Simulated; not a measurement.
# Ge2Ru2Yb, PBE +U with spin-orbit coupling: a self-consistent calculation at fixed positions

Program: an electronic-structure code (development build), plane waves with its own PAW datasets. The cell is strained, with displaced atoms. It was generated, and needn't be a real material.

## Input

Lengths are in Å, energies in eV and positions fractional. Keys for the starting density, mixing and convergence are left out.

```yaml
crystal:
  lattice:
    - [-0.018566, 4.226718, -0.00841]
    - [4.048079, -0.018566, -0.076791]
    - [2.103944, 2.113843, -4.824645]
  atoms:
    - { symbol: Ge, position: [0.369649, 0.315776, 0.294244] }
    - { symbol: Ge, position: [0.625076, 0.634497, 0.769691] }
    - { symbol: Ru, position: [0.683939, 0.216316, 0.550189] }
    - { symbol: Ru, position: [0.319349, 0.777649, 0.492625] }
    - { symbol: Yb, position: [0.981859, 0.957007, 0.032523] }
kpoints:
  mp_grid: { grid: [5, 5, 4], shift: [0.0, 0.0, 0.0] }
magnetization:
  noncollinear: true
  spin_orbit: true
scf:
  occupations: { method: gaussian, width: 0.0385 }
hamiltonian:
  pseudopotentials: { kind: paw_fr }
  xc: pbe
  hubbard:
    projectors: all-electron-ortho-atomic
    sites: [{ species: Ru, l: d, u_eff: 4.45 }]
basis:
  ecutwfc: 420
```

## Result

- Free energy: -34153.0063 eV per cell, -6830.6013 eV per atom (its zero depends on the PAW datasets)
- Energy extrapolated to zero smearing: -34153.0034 eV per cell
- Valence electrons: 84
- k-points at the start of the run: 51
- Spin: spinor wavefunctions, with every site's spin moment under 0.01 μB

Electrons near each atom are the smooth valence density's integral over a sphere (radii in Å: Ge 1.40, Ru 1.40, Yb 1.40). The spheres may overlap, only waves up to 11 Å⁻¹ are summed, and the values aren't ionic charges.

| Atom | Electrons |
|---|---|
| Ge 1 | 14.26 |
| Ge 2 | 13.80 |
| Ru 3 | 15.86 |
| Ru 4 | 16.03 |
| Yb 5 | 22.06 |

Eigenvalues of the Hubbard occupation matrices (spin and orbital together):

- Ru 3 4d: 0.67 0.67 0.75 0.75 0.78 0.78 0.83 0.83 0.85 0.85
- Ru 4 4d: 0.68 0.68 0.75 0.75 0.78 0.78 0.83 0.83 0.85 0.85

Long-wave Fourier components of the smooth valence density, as its integral over the cell times exp(-iG·r), in electrons:

| h k l | d, Å | Re | Im |
|---|---|---|---|
| 0 0 1 | 4.779 | -7.59 | -0.28 |
| 1 0 1 | 3.872 | 9.93 | 0.18 |
| 1 0 0 | 3.859 | -6.53 | 1.98 |
| 0 1 1 | 3.777 | 0.85 | 2.02 |
| 0 1 0 | 3.676 | 10.6 | 3.18 |
| 1 -1 0 | 2.936 | 15.9 | -4.61 |
| 1 1 1 | 2.909 | 17.5 | 4.55 |
| 0 1 2 | 2.550 | 23.1 | -4.14 |
| 1 0 2 | 2.550 | 26.0 | -9.23 |
| 1 0 -1 | 2.539 | 36.3 | 8.65 |
| 1 -1 -1 | 2.529 | 31.6 | 2.41 |
| 1 1 2 | 2.519 | 31.1 | -4.72 |
| 1 -1 1 | 2.475 | 24.7 | -6.07 |
| 0 1 -1 | 2.459 | 21.1 | 10.9 |

This state isn't known to be the ground state.
